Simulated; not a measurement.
# BH3, BLYP: a self-consistent calculation at fixed positions

Program: an electronic-structure code (development build), plane waves with its own PAW datasets. The system is an isolated atom, molecule or cluster in a periodic box.

## Input

Lengths are in Å, energies in eV and positions fractional. Keys for the starting density, mixing and convergence are left out.

```yaml
crystal:
  lattice:
    - [11.363793, 0.0, 0.0]
    - [0.0, 11.264982, 0.0]
    - [0.0, 0.0, 11.074189]
  atoms:
    - { symbol: B, position: [0.507377558, 0.486309339, 0.489931891] }
    - { symbol: H, position: [0.42500817, 0.428736161, 0.475257427] }
    - { symbol: H, position: [0.57499183, 0.45586479, 0.56387731] }
    - { symbol: H, position: [0.526056172, 0.571263839, 0.43612269] }
kpoints:
  mp_grid: { grid: [1, 1, 1], shift: [0.0, 0.0, 0.0] }
magnetization:
  spin_polarized: false
scf:
  occupations: { method: fixed }
  lower_state_search: "off"
hamiltonian:
  pseudopotentials: { kind: paw }
  xc: blyp
basis:
  ecutwfc: 420
```

## Result

- Free energy: -203.5587 eV per cell, -50.8897 eV per atom (its zero depends on the PAW datasets)
- Valence electrons: 6
- k-points at the start of the run: 1
- Spin: not polarised

Electrons near each atom are the smooth valence density's integral over a sphere (radii in Å: B 1.15, H 0.66). The spheres may overlap, only waves up to 11 Å⁻¹ are summed, and the values aren't ionic charges.

| Atom | Electrons |
|---|---|
| B 1 | 3.25 |
| H 2 | 0.83 |
| H 3 | 0.82 |
| H 4 | 0.84 |

Long-wave Fourier components of the smooth valence density, as its integral over the cell times exp(-iG·r), in electrons:

| h k l | d, Å | Re | Im |
|---|---|---|---|
| 1 0 0 | 11.364 | -5.50 | 0.29 |
| 0 1 0 | 11.265 | -5.49 | -0.51 |
| 0 0 1 | 11.074 | -5.56 | -0.33 |
| 1 1 0 | 8.000 | 4.89 | 0.13 |
| 1 -1 0 | 8.000 | 5.20 | -0.71 |
| 1 0 1 | 7.931 | 4.90 | 0.09 |
| 1 0 -1 | 7.931 | 5.32 | -0.57 |
| 0 1 1 | 7.897 | 5.33 | 0.78 |
| 0 1 -1 | 7.897 | 4.87 | 0.22 |
| 1 1 1 | 6.485 | -4.55 | -0.35 |
| 1 1 -1 | 6.485 | -4.51 | 0.01 |
| 1 -1 1 | 6.485 | -4.42 | 0.27 |
| 1 -1 -1 | 6.485 | -5.25 | 1.05 |
| 2 0 0 | 5.682 | 4.24 | -0.51 |

This state isn't known to be the ground state.
